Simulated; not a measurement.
# GeRh3Ho, PBE +U: a self-consistent calculation at fixed positions

Program: an electronic-structure code (development build), plane waves with its own PAW datasets. The cell is a known structure type with other elements put in, at an estimated volume. It was generated, and needn't be a real material.

## Input

Lengths are in Å, energies in eV and positions fractional. Keys for the starting density, mixing and convergence are left out.

```yaml
crystal:
  lattice:
    - [4.3635629, 0.0, 0.0]
    - [0.0, 4.3635629, 0.0]
    - [0.0, 0.0, 4.3635629]
  atoms:
    - { symbol: Ge, position: [0.5, 0.5, 0.5] }
    - { symbol: Rh, position: [0.0, 0.5, 0.5] }
    - { symbol: Rh, position: [0.5, 0.0, 0.5] }
    - { symbol: Rh, position: [0.5, 0.5, 0.0] }
    - { symbol: Ho, position: [0.0, 0.0, 0.0] }
kpoints:
  mp_grid: { grid: [4, 4, 4], shift: [0.5, 0.5, 0.5] }
magnetization:
  spin_polarized: true
scf:
  occupations: { method: cold, width: 0.0737 }
hamiltonian:
  pseudopotentials: { kind: paw }
  xc: pbe
  hubbard:
    projectors: all-electron-ortho-atomic
    sites: [{ species: Ho, l: f, u_eff: 5.02 }]
basis:
  ecutwfc: 420
```

## Result

- Free energy: -34823.1939 eV per cell, -6964.6388 eV per atom (its zero depends on the PAW datasets)
- Energy extrapolated to zero smearing: -34823.1939 eV per cell
- Valence electrons: 86
- k-points at the start of the run: 32 (the crystal's symmetry wasn't imposed)
- Spin: collinear
- Total spin moment of the cell: about 4.0 μB

Electrons near each atom are the smooth valence density's integral over a sphere (radii in Å: Ge 1.40, Rh 1.40, Ho 1.40). The spheres may overlap, only waves up to 11 Å⁻¹ are summed, and the values aren't ionic charges. The spin moments are the program's own, from other spheres that don't overlap.

| Atom | Electrons | Spin moment, μB |
|---|---|---|
| Ge 1 | 15.03 | 0.00 |
| Rh 2 | 16.66 | -0.01 |
| Rh 3 | 16.66 | -0.01 |
| Rh 4 | 16.66 | -0.01 |
| Ho 5 | 18.77 | 4.01 |

Eigenvalues of the Hubbard occupation matrices (spin up; spin down):

- Ho 5 4f: 1.00 1.00 1.00 1.00 1.00 1.00 1.00; 0.01 0.01 0.01 0.01 1.00 1.00 1.00

Long-wave Fourier components of the smooth valence density, as its integral over the cell times exp(-iG·r), in electrons:

| h k l | d, Å | Re | Im |
|---|---|---|---|
| 0 0 1 | 4.364 | -8.56 | 0.00 |
| 0 1 0 | 4.364 | -8.56 | 0.00 |
| 1 0 0 | 4.364 | -8.56 | 0.00 |
| 0 1 1 | 3.086 | 12.4 | 0.00 |
| 0 1 -1 | 3.086 | 12.4 | 0.00 |
| 1 0 1 | 3.086 | 12.4 | 0.00 |
| 1 0 -1 | 3.086 | 12.4 | 0.00 |
| 1 1 0 | 3.086 | 12.4 | 0.00 |
| 1 -1 0 | 3.086 | 12.4 | 0.00 |
| 1 1 1 | 2.519 | 30.1 | 0.00 |
| 1 1 -1 | 2.519 | 30.1 | 0.00 |
| 1 -1 1 | 2.519 | 30.1 | 0.00 |
| 1 -1 -1 | 2.519 | 30.1 | 0.00 |
| 0 0 2 | 2.182 | 40.7 | 0.00 |

This state isn't known to be the ground state. An open f shell has many self-consistent states, and a run often ends in a higher one.
